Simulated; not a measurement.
# Zr4SnGe7, r2SCAN with spin-orbit coupling: a self-consistent calculation at fixed positions

Program: an electronic-structure code (development build), plane waves with its own PAW datasets. The cell is a crystal's, with a point defect. It was generated, and needn't be a real material.

## Input

Lengths are in Å, energies in eV and positions fractional. Keys for the starting density, mixing and convergence are left out.

```yaml
crystal:
  lattice:
    - [6.478694, 0.166291, -0.016746]
    - [0.220719, 8.60672, 0.084091]
    - [-0.009083, 0.034365, 3.613944]
  atoms:
    - { symbol: Zr, position: [0.235004, 0.838744, 0.228154] }
    - { symbol: Zr, position: [0.779708, 0.16002, 0.73894] }
    - { symbol: Zr, position: [0.716736, 0.657187, 0.237079] }
    - { symbol: Zr, position: [0.277367, 0.332826, 0.755549] }
    - { symbol: Sn, position: [0.083157, 0.150419, 0.25546] }
    - { symbol: Ge, position: [0.925598, 0.850438, 0.75843] }
    - { symbol: Ge, position: [0.597152, 0.357542, 0.281251] }
    - { symbol: Ge, position: [0.43594, 0.642661, 0.768284] }
    - { symbol: Ge, position: [0.114021, 0.539892, 0.22682] }
    - { symbol: Ge, position: [0.881894, 0.465022, 0.751303] }
    - { symbol: Ge, position: [0.624639, 0.955663, 0.249253] }
    - { symbol: Ge, position: [0.371757, 0.051391, 0.736856] }
kpoints:
  mp_grid: { grid: [3, 2, 5], shift: [0.0, 0.5, 0.5] }
magnetization:
  noncollinear: true
  spin_orbit: true
scf:
  occupations: { method: fermi_dirac }
hamiltonian:
  pseudopotentials: { kind: paw_fr }
  xc: r2scan
basis:
  ecutwfc: 500
```

## Result

- Free energy: -52890.2786 eV per cell, -4407.5232 eV per atom (its zero depends on the PAW datasets)
- Energy extrapolated to zero smearing: -52890.1622 eV per cell
- Valence electrons: 160
- k-points at the start of the run: 15
- Spin: spinor wavefunctions, with every site's spin moment under 0.01 μB

Electrons near each atom are the smooth valence density's integral over a sphere (radii in Å: Zr 1.40, Sn 1.40, Ge 1.40). The spheres may overlap, only waves up to 11 Å⁻¹ are summed, and the values aren't ionic charges.

| Atom | Electrons |
|---|---|
| Zr 1 | 10.32 |
| Zr 2 | 10.40 |
| Zr 3 | 10.51 |
| Zr 4 | 10.46 |
| Sn 5 | 12.75 |
| Ge 6 | 13.13 |
| Ge 7 | 13.22 |
| Ge 8 | 13.26 |
| Ge 9 | 13.33 |
| Ge 10 | 13.44 |
| Ge 11 | 13.30 |
| Ge 12 | 13.47 |

Long-wave Fourier components of the smooth valence density, as its integral over the cell times exp(-iG·r), in electrons:

| h k l | d, Å | Re | Im |
|---|---|---|---|
| 0 1 0 | 8.597 | -1.48 | -0.25 |
| 1 0 0 | 6.472 | -0.11 | 1.82 |
| 1 1 0 | 5.303 | -6.51 | -2.90 |
| 1 -1 0 | 5.048 | -4.07 | -1.73 |
| 0 2 0 | 4.298 | 12.7 | -1.06 |
| 1 2 0 | 3.669 | -7.66 | 3.23 |
| 0 0 1 | 3.613 | 1.52 | 1.54 |
| 1 -2 0 | 3.499 | 9.63 | -0.87 |
| 0 1 1 | 3.354 | 0.36 | 6.17 |
| 0 1 -1 | 3.308 | -3.83 | 4.38 |
| 2 0 0 | 3.236 | -1.70 | -0.84 |
| 1 0 -1 | 3.163 | 0.55 | -3.80 |
| 1 0 1 | 3.147 | 4.09 | -1.13 |
| 2 1 0 | 3.081 | -11.2 | 6.93 |

This state isn't known to be the ground state.
